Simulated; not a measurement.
# Nb2MnBa3O9, a composed functional: a self-consistent calculation at fixed positions

Program: an electronic-structure code (development build), plane waves with its own PAW datasets. The cell is a slab in vacuum. It was generated, and needn't be a real material.

## Input

Lengths are in Å, energies in eV and positions fractional. Keys for the starting density, mixing and convergence are left out.

```yaml
crystal:
  lattice:
    - [5.991517, 0.0, 0.0]
    - [0.042142, 7.359038, 0.0]
    - [0.0, 0.0, 13.007377]
  atoms:
    - { symbol: Nb, position: [0.526519, 0.177928, 0.156065] }
    - { symbol: Nb, position: [0.027707, 0.812419, 0.311847] }
    - { symbol: Mn, position: [0.06333, 0.493038, 0.028805] }
    - { symbol: Ba, position: [0.058919, 0.017623, 0.030265] }
    - { symbol: Ba, position: [0.534474, 0.641334, 0.150838] }
    - { symbol: Ba, position: [0.047693, 0.332552, 0.307764] }
    - { symbol: O, position: [0.797152, 0.9971, 0.226166] }
    - { symbol: O, position: [0.515928, 0.004247, 0.0207] }
    - { symbol: O, position: [0.242292, 0.982707, 0.235363] }
    - { symbol: O, position: [0.270864, 0.355992, 0.10316] }
    - { symbol: O, position: [0.513901, 0.281121, 0.285583] }
    - { symbol: O, position: [0.762047, 0.296198, 0.108064] }
    - { symbol: O, position: [0.051844, 0.658895, 0.163838] }
    - { symbol: O, position: [0.270756, 0.679768, 0.38124] }
    - { symbol: O, position: [0.780234, 0.660191, 0.350428] }
kpoints:
  mp_grid: { grid: [3, 3, 1], shift: [0.5, 0.0, 0.0] }
magnetization:
  spin_polarized: false
scf:
  occupations: { method: fermi_dirac, width: 0.0402 }
  lower_state_search: "off"
hamiltonian:
  pseudopotentials: { kind: paw }
  xc:
    exchange: { pbe: { weight: 1.0, kappa: 0.491, mu: 0.1182 } }
    correlation: { pbe: { weight: 1.0, beta: 0.0684 } }
basis:
  ecutwfc: 420
```

## Result

- Free energy: -35374.8094 eV per cell, -2358.3206 eV per atom (its zero depends on the PAW datasets)
- Energy extrapolated to zero smearing: -35374.7187 eV per cell
- Valence electrons: 125
- k-points at the start of the run: 5
- Spin: not polarised

Electrons near each atom are the smooth valence density's integral over a sphere (radii in Å: Nb 1.40, Mn 1.40, Ba 1.40, O 0.95). The spheres may overlap, only waves up to 11 Å⁻¹ are summed, and the values aren't ionic charges.

| Atom | Electrons |
|---|---|
| Nb 1 | 12.07 |
| Nb 2 | 11.54 |
| Mn 3 | 14.28 |
| Ba 4 | 7.32 |
| Ba 5 | 7.31 |
| Ba 6 | 7.29 |
| O 7 | 5.52 |
| O 8 | 5.49 |
| O 9 | 5.55 |
| O 10 | 5.62 |
| O 11 | 5.63 |
| O 12 | 5.71 |
| O 13 | 5.49 |
| O 14 | 5.49 |
| O 15 | 5.54 |

Long-wave Fourier components of the smooth valence density, as its integral over the cell times exp(-iG·r), in electrons:

| h k l | d, Å | Re | Im |
|---|---|---|---|
| 0 0 1 | 13.007 | 38.2 | -82.3 |
| 0 1 0 | 7.359 | -3.30 | -1.90 |
| 0 0 2 | 6.504 | -12.3 | -19.1 |
| 0 1 1 | 6.405 | -0.52 | -16.5 |
| 0 1 -1 | 6.405 | -0.92 | -15.5 |
| 1 0 0 | 5.991 | 14.1 | -9.40 |
| 1 0 1 | 5.442 | -1.74 | -9.12 |
| 1 0 -1 | 5.442 | 3.64 | 1.71 |
| 0 1 2 | 4.873 | -28.9 | -2.81 |
| 0 1 -2 | 4.873 | 8.52 | -3.20 |
| 1 1 0 | 4.659 | -7.31 | 21.7 |
| 1 -1 0 | 4.633 | -14.9 | -11.1 |
| 1 0 2 | 4.407 | 6.62 | 5.46 |
| 1 0 -2 | 4.407 | 3.35 | -17.7 |

This state isn't known to be the ground state.
